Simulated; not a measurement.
# Cu2O2, PBE: a self-consistent calculation at fixed positions

Program: an electronic-structure code (development build), plane waves with its own PAW datasets. The cell is a known structure type with other elements put in, at an estimated volume. It was generated, and needn't be a real material.

## Input

Lengths are in Å, energies in eV and positions fractional. Keys for the starting density, mixing and convergence are left out.

```yaml
crystal:
  lattice:
    - [4.2840264, 2.1420132, 2.1420132]
    - [2.1420132, 4.2840264, 2.1420132]
    - [2.1420132, 2.1420132, 4.2840264]
  atoms:
    - { symbol: Cu, position: [0.0, 0.0, 0.0], spin: 1.0 }
    - { symbol: Cu, position: [0.5, 0.5, 0.5], spin: 1.0 }
    - { symbol: O, position: [0.25, 0.25, 0.25] }
    - { symbol: O, position: [0.75, 0.75, 0.75] }
kpoints:
  mp_grid: { grid: [7, 7, 7], shift: [0.5, 0.5, 0.5] }
magnetization:
  spin_polarized: true
scf:
  occupations: { method: fermi_dirac, width: 0.028 }
hamiltonian:
  pseudopotentials: { kind: paw }
  xc: pbe
basis:
  ecutwfc: 420
```

## Result

- Free energy: -14381.8206 eV per cell, -3595.4552 eV per atom (its zero depends on the PAW datasets)
- Energy extrapolated to zero smearing: -14381.8165 eV per cell
- Valence electrons: 50
- k-points at the start of the run: 44
- Spin: collinear, with every site's spin moment under 0.01 μB

Electrons near each atom are the smooth valence density's integral over a sphere (radii in Å: Cu 1.40, O 0.95). The spheres may overlap, only waves up to 11 Å⁻¹ are summed, and the values aren't ionic charges.

| Atom | Electrons |
|---|---|
| Cu 1 | 18.64 |
| Cu 2 | 18.64 |
| O 3 | 5.64 |
| O 4 | 5.64 |

Long-wave Fourier components of the smooth valence density, as its integral over the cell times exp(-iG·r), in electrons:

| h k l | d, Å | Re | Im |
|---|---|---|---|
| 0 1 1 | 2.473 | 18.7 | 0.00 |
| 1 0 1 | 2.473 | 18.7 | 0.00 |
| 1 1 0 | 2.473 | 18.7 | 0.00 |
| 2 2 2 | 2.473 | 18.7 | 0.00 |
| 1 1 2 | 2.142 | 30.5 | 0.00 |
| 1 2 1 | 2.142 | 30.5 | 0.00 |
| 2 1 1 | 2.142 | 30.5 | 0.00 |
| 0 1 -1 | 1.515 | 21.1 | 0.00 |
| 1 0 -1 | 1.515 | 21.1 | 0.00 |
| 1 -1 0 | 1.515 | 21.1 | 0.00 |
| 2 3 3 | 1.515 | 21.1 | 0.00 |
| 3 2 3 | 1.515 | 21.1 | 0.00 |
| 3 3 2 | 1.515 | 21.1 | 0.00 |
| 0 2 0 | 1.292 | 11.7 | 0.00 |

This state isn't known to be the ground state.
